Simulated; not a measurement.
# O4Cl2Cd2Sb2, a composed functional: a self-consistent calculation at fixed positions

Program: an electronic-structure code (development build), plane waves with its own PAW datasets. The cell is a known structure type with other elements put in, then strained and with its atoms displaced. It was generated, and needn't be a real material.

## Input

Lengths are in Å, energies in eV and positions fractional. Keys for the starting density, mixing and convergence are left out.

```yaml
crystal:
  lattice:
    - [7.260095, -0.007956, 0.032897]
    - [-0.004341, 3.959314, -0.018451]
    - [-1.133016, -0.025193, 5.644351]
  atoms:
    - { symbol: O, position: [0.855682, 0.254201, 0.517538] }
    - { symbol: O, position: [0.125354, 0.766263, 0.473486] }
    - { symbol: O, position: [0.393173, 0.244935, 0.569458] }
    - { symbol: O, position: [0.609889, 0.760995, 0.446646] }
    - { symbol: Cl, position: [0.806868, 0.740911, 0.029009] }
    - { symbol: Cl, position: [0.176828, 0.245538, 0.986994] }
    - { symbol: Cd, position: [0.938676, 0.726386, 0.693004] }
    - { symbol: Cd, position: [0.087592, 0.28335, 0.334451] }
    - { symbol: Sb, position: [0.605028, 0.252161, 0.309509] }
    - { symbol: Sb, position: [0.403717, 0.757076, 0.709594] }
kpoints:
  mp_grid: { grid: [3, 5, 3], shift: [0.0, 0.5, 0.0] }
magnetization:
  spin_polarized: false
scf:
  occupations: { method: fermi_dirac }
  lower_state_search: "off"
hamiltonian:
  pseudopotentials: { kind: paw }
  xc: { exchange: r2scan, correlation: pbe }
basis:
  ecutwfc: 500
```

## Result

- Free energy: -33976.8770 eV per cell, -3397.6877 eV per atom (its zero depends on the PAW datasets)
- Energy extrapolated to zero smearing: -33976.8770 eV per cell
- Valence electrons: 108
- k-points at the start of the run: 23
- Spin: not polarised

Electrons near each atom are the smooth valence density's integral over a sphere (radii in Å: O 0.95, Cl 1.28, Cd 1.40, Sb 1.40). The spheres may overlap, only waves up to 11 Å⁻¹ are summed, and the values aren't ionic charges.

| Atom | Electrons |
|---|---|
| O 1 | 5.80 |
| O 2 | 5.78 |
| O 3 | 5.75 |
| O 4 | 5.74 |
| Cl 5 | 6.35 |
| Cl 6 | 6.40 |
| Cd 7 | 18.96 |
| Cd 8 | 19.07 |
| Sb 9 | 13.13 |
| Sb 10 | 12.93 |

Long-wave Fourier components of the smooth valence density, as its integral over the cell times exp(-iG·r), in electrons:

| h k l | d, Å | Re | Im |
|---|---|---|---|
| 1 0 0 | 7.125 | 15.0 | -1.30 |
| 0 0 1 | 5.649 | -32.5 | 1.34 |
| 1 0 -1 | 4.910 | -4.45 | 0.05 |
| 1 0 1 | 4.062 | -0.52 | 1.42 |
| 0 1 0 | 3.959 | -4.45 | 0.09 |
| 2 0 0 | 3.562 | 18.4 | -4.00 |
| 1 -1 0 | 3.467 | 3.02 | -1.24 |
| 1 1 0 | 3.455 | -12.9 | 0.80 |
| 2 0 -1 | 3.315 | 27.0 | -1.59 |
| 0 1 -1 | 3.256 | 38.2 | 1.98 |
| 0 1 1 | 3.228 | -35.5 | 3.97 |
| 1 1 -1 | 3.090 | 3.13 | -1.36 |
| 1 -1 -1 | 3.074 | -3.51 | 0.76 |
| 1 -1 1 | 2.848 | 18.2 | -1.43 |

This state isn't known to be the ground state.
